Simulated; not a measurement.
# LuBi2O4Cl, PBE: a self-consistent calculation at fixed positions

Program: an electronic-structure code (development build), plane waves with its own PAW datasets. The cell is a known structure type with other elements put in, at an estimated volume. It was generated, and needn't be a real material.

## Input

Lengths are in Å, energies in eV and positions fractional. Keys for the starting density, mixing and convergence are left out.

```yaml
crystal:
  lattice:
    - [3.774564, 0.0, 0.0]
    - [0.0, 3.774564, 0.0]
    - [0.0, 0.0, 8.962723]
  atoms:
    - { symbol: Lu, position: [0.0, 0.0, 0.0] }
    - { symbol: Bi, position: [0.5, 0.5, 0.7293] }
    - { symbol: Bi, position: [0.5, 0.5, 0.2707] }
    - { symbol: O, position: [0.5, 0.0, 0.854] }
    - { symbol: O, position: [0.0, 0.5, 0.854] }
    - { symbol: O, position: [0.5, 0.0, 0.146] }
    - { symbol: O, position: [0.0, 0.5, 0.146] }
    - { symbol: Cl, position: [0.0, 0.0, 0.5] }
kpoints:
  mp_grid: { grid: [5, 5, 2], shift: [0.5, 0.5, 0.0] }
magnetization:
  spin_polarized: false
scf:
  occupations: { method: methfessel_paxton, width: 0.1126 }
  lower_state_search: "off"
hamiltonian:
  pseudopotentials: { kind: paw }
  xc: pbe
basis:
  ecutwfc: 420
```

## Result

- Free energy: -42880.5144 eV per cell, -5360.0643 eV per atom (its zero depends on the PAW datasets)
- Energy extrapolated to zero smearing: -42880.5144 eV per cell
- Valence electrons: 86
- k-points at the start of the run: 12
- Spin: not polarised

Electrons near each atom are the smooth valence density's integral over a sphere (radii in Å: Lu 1.40, Bi 1.40, O 0.95, Cl 1.28). The spheres may overlap, only waves up to 11 Å⁻¹ are summed, and the values aren't ionic charges.

| Atom | Electrons |
|---|---|
| Lu 1 | 23.10 |
| Bi 2 | 12.83 |
| Bi 3 | 12.83 |
| O 4 | 5.75 |
| O 5 | 5.75 |
| O 6 | 5.75 |
| O 7 | 5.75 |
| Cl 8 | 6.20 |

Long-wave Fourier components of the smooth valence density, as its integral over the cell times exp(-iG·r), in electrons:

| h k l | d, Å | Re | Im |
|---|---|---|---|
| 0 0 1 | 8.963 | 27.8 | 0.00 |
| 0 0 2 | 4.481 | -0.53 | 0.00 |
| 0 1 0 | 3.775 | 4.78 | 0.00 |
| 1 0 0 | 3.775 | 4.78 | 0.00 |
| 0 1 1 | 3.479 | 16.8 | 0.00 |
| 0 1 -1 | 3.479 | 16.8 | 0.00 |
| 1 0 1 | 3.479 | 16.8 | 0.00 |
| 1 0 -1 | 3.479 | 16.8 | 0.00 |
| 0 0 3 | 2.988 | 2.94 | 0.00 |
| 0 1 2 | 2.887 | 34.8 | 0.00 |
| 0 1 -2 | 2.887 | 34.8 | 0.00 |
| 1 0 2 | 2.887 | 34.8 | 0.00 |
| 1 0 -2 | 2.887 | 34.8 | 0.00 |
| 1 1 0 | 2.669 | 16.0 | 0.00 |

This state isn't known to be the ground state.
